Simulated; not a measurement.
# Rb3Cl6Er, a composed functional: a self-consistent calculation at fixed positions

Program: an electronic-structure code (development build), plane waves with its own PAW datasets. The cell is a known structure type with other elements put in, at an estimated volume. It was generated, and needn't be a real material.

## Input

Lengths are in Å, energies in eV and positions fractional. Keys for the starting density, mixing and convergence are left out.

```yaml
crystal:
  lattice:
    - [0.0, 5.609213, 5.609213]
    - [5.609213, 0.0, 5.609213]
    - [5.609213, 5.609213, 0.0]
  atoms:
    - { symbol: Rb, position: [0.25, 0.25, 0.25] }
    - { symbol: Rb, position: [0.75, 0.75, 0.75] }
    - { symbol: Rb, position: [0.5, 0.5, 0.5] }
    - { symbol: Cl, position: [0.238, 0.762, 0.762] }
    - { symbol: Cl, position: [0.762, 0.238, 0.762] }
    - { symbol: Cl, position: [0.762, 0.238, 0.238] }
    - { symbol: Cl, position: [0.238, 0.762, 0.238] }
    - { symbol: Cl, position: [0.762, 0.762, 0.238] }
    - { symbol: Cl, position: [0.238, 0.238, 0.762] }
    - { symbol: Er, position: [0.0, 0.0, 0.0] }
kpoints:
  mp_grid: { grid: [3, 3, 3], shift: [0.0, 0.0, 0.0] }
magnetization:
  spin_polarized: false
scf:
  occupations: { method: cold, width: 0.0571 }
hamiltonian:
  pseudopotentials: { kind: paw }
  xc: { exchange: r2scan, correlation: pbesol }
basis:
  ecutwfc: 500
```

## Result

- Free energy: -28503.8955 eV per cell, -2850.3896 eV per atom (its zero depends on the PAW datasets)
- Energy extrapolated to zero smearing: -28503.8851 eV per cell
- Valence electrons: 91
- k-points at the start of the run: 14 (the crystal's symmetry wasn't imposed)
- Spin: not polarised

Electrons near each atom are the smooth valence density's integral over a sphere (radii in Å: Rb 1.40, Cl 1.28, Er 1.40). The spheres may overlap, only waves up to 11 Å⁻¹ are summed, and the values aren't ionic charges.

| Atom | Electrons |
|---|---|
| Rb 1 | 7.43 |
| Rb 2 | 7.43 |
| Rb 3 | 7.56 |
| Cl 4 | 6.27 |
| Cl 5 | 6.26 |
| Cl 6 | 6.27 |
| Cl 7 | 6.26 |
| Cl 8 | 6.26 |
| Cl 9 | 6.26 |
| Er 10 | 19.76 |

Long-wave Fourier components of the smooth valence density, as its integral over the cell times exp(-iG·r), in electrons:

| h k l | d, Å | Re | Im |
|---|---|---|---|
| 0 0 1 | 6.477 | 14.9 | 0.00 |
| 0 1 0 | 6.477 | 14.9 | 0.00 |
| 1 0 0 | 6.477 | 14.9 | 0.00 |
| 1 1 1 | 6.477 | 14.9 | 0.00 |
| 0 1 1 | 5.609 | 24.0 | 0.00 |
| 1 0 1 | 5.609 | 24.0 | 0.00 |
| 1 1 0 | 5.609 | 24.0 | 0.00 |
| 0 1 -1 | 3.966 | 23.8 | 0.00 |
| 1 0 -1 | 3.966 | 23.7 | 0.00 |
| 1 1 2 | 3.966 | 23.7 | 0.00 |
| 1 2 1 | 3.966 | 23.7 | 0.00 |
| 1 -1 0 | 3.966 | 23.7 | 0.00 |
| 2 1 1 | 3.966 | 23.8 | 0.00 |
| 0 1 2 | 3.382 | 9.98 | 0.00 |

This state isn't known to be the ground state.
